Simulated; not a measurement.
# H4O8S2B, PBE: a self-consistent calculation at fixed positions

Program: an electronic-structure code (development build), plane waves with its own PAW datasets. The cell is a crystal's, with a point defect. It was generated, and needn't be a real material.

## Input

Lengths are in Å, energies in eV and positions fractional. Keys for the starting density, mixing and convergence are left out.

```yaml
crystal:
  lattice:
    - [4.383841, 2.721666, 0.011153]
    - [4.234483, -2.480431, 0.000187]
    - [-1.078931, -2.647091, -8.505009]
  atoms:
    - { symbol: H, position: [0.339526, 0.798178, 0.855409] }
    - { symbol: H, position: [0.84614, 0.510465, 0.648217] }
    - { symbol: H, position: [0.660758, 0.195917, 0.147528] }
    - { symbol: H, position: [0.160568, 0.489487, 0.3589] }
    - { symbol: O, position: [0.600958, 0.903667, 0.82107] }
    - { symbol: O, position: [0.767207, 0.22589, 0.673599] }
    - { symbol: O, position: [0.402879, 0.087526, 0.174483] }
    - { symbol: O, position: [0.234667, 0.775578, 0.32399] }
    - { symbol: S, position: [0.825655, 0.923236, 0.748618] }
    - { symbol: S, position: [0.173259, 0.079408, 0.248056] }
    - { symbol: O, position: [0.166344, 0.754778, 0.877546] }
    - { symbol: O, position: [0.861309, 0.711951, 0.618574] }
    - { symbol: O, position: [0.836082, 0.240594, 0.120332] }
    - { symbol: O, position: [0.139615, 0.28305, 0.379672] }
    - { symbol: B, position: [0.656012, 0.289362, 0.412911] }
kpoints:
  mp_grid: { grid: [4, 4, 2], shift: [0.5, 0.5, 0.0] }
magnetization:
  spin_polarized: true
scf:
  occupations: { method: fermi_dirac }
hamiltonian:
  pseudopotentials: { kind: paw }
  xc: pbe
total_charge: 1
basis:
  ecutwfc: 420
```

## Result

- Free energy: -6554.7184 eV per cell, -436.9812 eV per atom (its zero depends on the PAW datasets)
- Energy extrapolated to zero smearing: -6554.7184 eV per cell
- Valence electrons: 66
- k-points at the start of the run: 16
- Spin: collinear, with every site's spin moment under 0.01 μB

Electrons near each atom are the smooth valence density's integral over a sphere (radii in Å: H 0.66, O 0.95, S 1.32, B 1.15). The spheres may overlap, only waves up to 11 Å⁻¹ are summed, and the values aren't ionic charges.

| Atom | Electrons |
|---|---|
| H 1 | 0.78 |
| H 2 | 0.83 |
| H 3 | 0.72 |
| H 4 | 0.78 |
| O 5 | 5.80 |
| O 6 | 5.90 |
| O 7 | 5.78 |
| O 8 | 5.90 |
| S 9 | 8.95 |
| S 10 | 9.00 |
| O 11 | 5.84 |
| O 12 | 5.91 |
| O 13 | 5.82 |
| O 14 | 5.89 |
| B 15 | 1.79 |

Long-wave Fourier components of the smooth valence density, as its integral over the cell times exp(-iG·r), in electrons:

| h k l | d, Å | Re | Im |
|---|---|---|---|
| 0 0 1 | 8.498 | -2.25 | -1.17 |
| 1 0 -1 | 4.474 | 14.4 | -1.94 |
| 1 0 0 | 4.327 | 6.83 | 1.44 |
| 1 1 0 | 4.274 | 1.38 | 0.33 |
| 0 1 0 | 4.258 | 13.4 | -1.38 |
| 0 0 2 | 4.249 | -17.9 | 1.11 |
| 0 1 1 | 4.144 | -8.51 | 1.21 |
| 1 1 -1 | 4.013 | 15.8 | 0.40 |
| 1 0 -2 | 3.671 | -18.1 | 1.31 |
| 1 1 1 | 3.649 | -7.87 | -1.26 |
| 0 1 -1 | 3.540 | 19.4 | 1.32 |
| 1 0 1 | 3.439 | -21.8 | -0.65 |
| 0 1 2 | 3.352 | -21.8 | -1.38 |
| 1 1 -2 | 3.209 | 0.99 | -0.82 |

This state isn't known to be the ground state.
